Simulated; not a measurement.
# Tm2Rh4B4, a composed functional: a self-consistent calculation at fixed positions

Program: an electronic-structure code (development build), plane waves with its own PAW datasets. The cell is a known structure type with other elements put in, then strained and with its atoms displaced. It was generated, and needn't be a real material.

## Input

Lengths are in Å, energies in eV and positions fractional. Keys for the starting density, mixing and convergence are left out.

```yaml
crystal:
  lattice:
    - [4.109786, 2.597731, -0.00918]
    - [4.101863, -2.585059, -0.018891]
    - [-0.041907, -2.601683, -5.448324]
  atoms:
    - { symbol: Tm, position: [0.829657, 0.9187, 0.744463] }
    - { symbol: Tm, position: [0.165288, 0.082993, 0.260274] }
    - { symbol: Rh, position: [0.548133, 0.509952, 0.804022] }
    - { symbol: Rh, position: [0.186211, 0.253403, 0.702526] }
    - { symbol: Rh, position: [0.453419, 0.493482, 0.193091] }
    - { symbol: Rh, position: [0.816499, 0.734944, 0.291558] }
    - { symbol: B, position: [0.471525, 0.839789, 0.97728] }
    - { symbol: B, position: [0.676941, 0.49769, 0.533042] }
    - { symbol: B, position: [0.523713, 0.152645, 0.021296] }
    - { symbol: B, position: [0.325049, 0.498588, 0.476064] }
kpoints:
  mp_grid: { grid: [5, 5, 4], shift: [0.0, 0.0, 0.5] }
magnetization:
  spin_polarized: false
scf:
  occupations: { method: fermi_dirac }
  lower_state_search: standard
hamiltonian:
  pseudopotentials: { kind: paw }
  xc: { exchange: r2scan, correlation: pbesol }
basis:
  ecutwfc: 500
```

## Result

- Free energy: -52190.3830 eV per cell, -5219.0383 eV per atom (its zero depends on the PAW datasets)
- Energy extrapolated to zero smearing: -52190.0775 eV per cell
- Valence electrons: 126
- k-points at the start of the run: 50
- Spin: not polarised

Electrons near each atom are the smooth valence density's integral over a sphere (radii in Å: Tm 1.40, Rh 1.40, B 1.15). The spheres may overlap, only waves up to 11 Å⁻¹ are summed, and the values aren't ionic charges.

| Atom | Electrons |
|---|---|
| Tm 1 | 21.17 |
| Tm 2 | 21.15 |
| Rh 3 | 17.32 |
| Rh 4 | 17.25 |
| Rh 5 | 17.27 |
| Rh 6 | 17.23 |
| B 7 | 3.96 |
| B 8 | 3.84 |
| B 9 | 3.84 |
| B 10 | 3.80 |

Long-wave Fourier components of the smooth valence density, as its integral over the cell times exp(-iG·r), in electrons:

| h k l | d, Å | Re | Im |
|---|---|---|---|
| 0 0 1 | 5.444 | -0.05 | 0.13 |
| 1 1 0 | 4.106 | 0.20 | -1.14 |
| 1 0 -1 | 4.078 | 1.97 | 1.69 |
| 1 0 0 | 4.063 | -2.35 | 0.28 |
| 0 1 1 | 4.063 | 1.44 | 1.81 |
| 0 1 0 | 4.059 | 2.37 | 0.07 |
| 1 1 -1 | 3.284 | 27.7 | 0.71 |
| 1 1 1 | 3.272 | -6.50 | 0.67 |
| 1 0 -2 | 2.804 | -0.20 | -1.51 |
| 0 1 2 | 2.795 | -21.2 | 0.40 |
| 0 1 -1 | 2.792 | -7.22 | 0.05 |
| 1 0 1 | 2.790 | -25.2 | 0.00 |
| 0 0 2 | 2.722 | -56.8 | -0.15 |
| 1 -1 -1 | 2.591 | 16.1 | 0.28 |

This state isn't known to be the ground state.
